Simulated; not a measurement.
# Fe2O4H2, PBE: a self-consistent calculation at fixed positions

Program: an electronic-structure code (development build), plane waves with its own PAW datasets. The cell is strained, with displaced atoms. It was generated, and needn't be a real material.

## Input

Lengths are in Å, energies in eV and positions fractional. Keys for the starting density, mixing and convergence are left out.

```yaml
crystal:
  lattice:
    - [5.007494, 0.00529, 0.003127]
    - [0.004749, 4.521817, -0.002789]
    - [0.001896, -0.001884, 3.048897]
  atoms:
    - { symbol: Fe, position: [0.007445, 0.270156, 0.032786] }
    - { symbol: Fe, position: [0.496989, 0.716627, 0.515191] }
    - { symbol: O, position: [0.348241, 0.472774, 0.022425] }
    - { symbol: O, position: [0.858468, 0.532998, 0.4952] }
    - { symbol: O, position: [0.630417, 0.018673, 0.991034] }
    - { symbol: O, position: [0.128886, 0.001009, 0.49457] }
    - { symbol: H, position: [0.518632, 0.222201, 0.995045] }
    - { symbol: H, position: [0.033115, 0.781487, 0.48653] }
kpoints:
  mp_grid: { grid: [4, 4, 6], shift: [0.5, 0.5, 0.0] }
magnetization:
  spin_polarized: false
scf:
  occupations: { method: fermi_dirac }
  lower_state_search: "off"
hamiltonian:
  pseudopotentials: { kind: paw }
  xc: pbe
basis:
  ecutwfc: 420
```

## Result

- Free energy: -11259.5788 eV per cell, -1407.4474 eV per atom (its zero depends on the PAW datasets)
- Energy extrapolated to zero smearing: -11259.4241 eV per cell
- Valence electrons: 58
- k-points at the start of the run: 48
- Spin: not polarised

Electrons near each atom are the smooth valence density's integral over a sphere (radii in Å: Fe 1.40, O 0.95, H 0.66). The spheres may overlap, only waves up to 11 Å⁻¹ are summed, and the values aren't ionic charges.

| Atom | Electrons |
|---|---|
| Fe 1 | 15.89 |
| Fe 2 | 15.68 |
| O 3 | 5.63 |
| O 4 | 5.60 |
| O 5 | 5.70 |
| O 6 | 5.71 |
| H 7 | 0.88 |
| H 8 | 0.83 |

Long-wave Fourier components of the smooth valence density, as its integral over the cell times exp(-iG·r), in electrons:

| h k l | d, Å | Re | Im |
|---|---|---|---|
| 1 0 0 | 5.008 | 0.28 | -1.12 |
| 0 1 0 | 4.522 | -4.03 | -0.66 |
| 1 1 0 | 3.360 | -0.37 | -20.7 |
| 1 -1 0 | 3.353 | 2.00 | 21.3 |
| 0 0 1 | 3.049 | -0.25 | -1.95 |
| 1 0 1 | 2.606 | 8.60 | -3.83 |
| 1 0 -1 | 2.603 | 10.1 | 2.49 |
| 0 1 -1 | 2.529 | 3.83 | -23.3 |
| 0 1 1 | 2.526 | -2.20 | -21.7 |
| 2 0 0 | 2.504 | 18.5 | -1.12 |
| 0 2 0 | 2.261 | -4.94 | -2.57 |
| 1 1 -1 | 2.258 | -3.27 | 10.5 |
| 1 1 1 | 2.258 | -5.04 | 10.9 |
| 1 -1 1 | 2.258 | -2.63 | 10.0 |

This state isn't known to be the ground state.
